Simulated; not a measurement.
# Ir8, PBE +U: a self-consistent calculation at fixed positions

Program: an electronic-structure code (development build), plane waves with its own PAW datasets. The cell is strained, with displaced atoms. It was generated, and needn't be a real material.

## Input

Lengths are in Å, energies in eV and positions fractional. Keys for the starting density, mixing and convergence are left out.

```yaml
crystal:
  lattice:
    - [-3.822007, 1.888451, 1.983293]
    - [1.915451, -1.893378, 3.980406]
    - [3.860955, 3.842136, 0.012663]
  atoms:
    - { symbol: Ir, position: [0.023568, 0.00877, 0.97828] }
    - { symbol: Ir, position: [0.020546, 0.984936, 0.49596] }
    - { symbol: Ir, position: [0.008635, 0.529956, 0.781934] }
    - { symbol: Ir, position: [0.993251, 0.486654, 0.250744] }
    - { symbol: Ir, position: [0.483382, 0.733528, 0.091997] }
    - { symbol: Ir, position: [0.498922, 0.727438, 0.623515] }
    - { symbol: Ir, position: [0.492308, 0.229387, 0.366474] }
    - { symbol: Ir, position: [0.495438, 0.271413, 0.859407] }
kpoints:
  mp_grid: { grid: [4, 4, 4], shift: [0.0, 0.5, 0.0] }
magnetization:
  spin_polarized: false
scf:
  occupations: { method: fermi_dirac }
  lower_state_search: "off"
hamiltonian:
  pseudopotentials: { kind: paw }
  xc: pbe
  hubbard:
    projectors: all-electron-ortho-atomic
    sites: [{ species: Ir, l: d, u_eff: 3.33 }]
basis:
  ecutwfc: 420
```

## Result

- Free energy: -95459.2716 eV per cell, -11932.4089 eV per atom (its zero depends on the PAW datasets)
- Energy extrapolated to zero smearing: -95459.1462 eV per cell
- Valence electrons: 136
- k-points at the start of the run: 32
- Spin: not polarised

Electrons near each atom are the smooth valence density's integral over a sphere (radii in Å: Ir 1.40). The spheres may overlap, only waves up to 11 Å⁻¹ are summed, and the values aren't ionic charges.

| Atom | Electrons |
|---|---|
| Ir 1 | 16.22 |
| Ir 2 | 16.14 |
| Ir 3 | 16.37 |
| Ir 4 | 16.13 |
| Ir 5 | 16.26 |
| Ir 6 | 16.24 |
| Ir 7 | 16.11 |
| Ir 8 | 16.26 |

Eigenvalues of the Hubbard occupation matrices (for one spin):

- Ir 1 5d: 0.72 0.74 0.76 0.84 0.89
- Ir 2 5d: 0.72 0.74 0.76 0.85 0.90
- Ir 3 5d: 0.73 0.75 0.77 0.84 0.86
- Ir 4 5d: 0.73 0.74 0.76 0.86 0.88
- Ir 5 5d: 0.72 0.72 0.75 0.87 0.90
- Ir 6 5d: 0.72 0.73 0.79 0.85 0.88
- Ir 7 5d: 0.72 0.74 0.77 0.86 0.89
- Ir 8 5d: 0.73 0.74 0.77 0.86 0.87

Long-wave Fourier components of the smooth valence density, as its integral over the cell times exp(-iG·r), in electrons:

| h k l | d, Å | Re | Im |
|---|---|---|---|
| 0 0 1 | 5.207 | 3.86 | 3.82 |
| 0 1 0 | 4.761 | -3.16 | 1.96 |
| 1 0 0 | 4.455 | -0.20 | -6.26 |
| 1 0 -1 | 4.017 | 0.62 | 0.03 |
| 0 1 -1 | 3.575 | 0.29 | 1.69 |
| 1 -1 0 | 3.501 | 2.23 | -4.53 |
| 0 1 1 | 3.455 | -8.28 | -0.52 |
| 1 -1 -1 | 3.229 | -1.85 | -1.57 |
| 1 1 0 | 3.051 | 3.06 | -1.13 |
| 1 0 1 | 2.980 | 1.41 | -1.94 |
| 1 1 -1 | 2.933 | 2.39 | -5.95 |
| 1 -1 1 | 2.663 | -0.64 | 6.12 |
| 1 0 -2 | 2.606 | -1.14 | -8.07 |
| 0 0 2 | 2.603 | 1.39 | 6.64 |

This state isn't known to be the ground state.
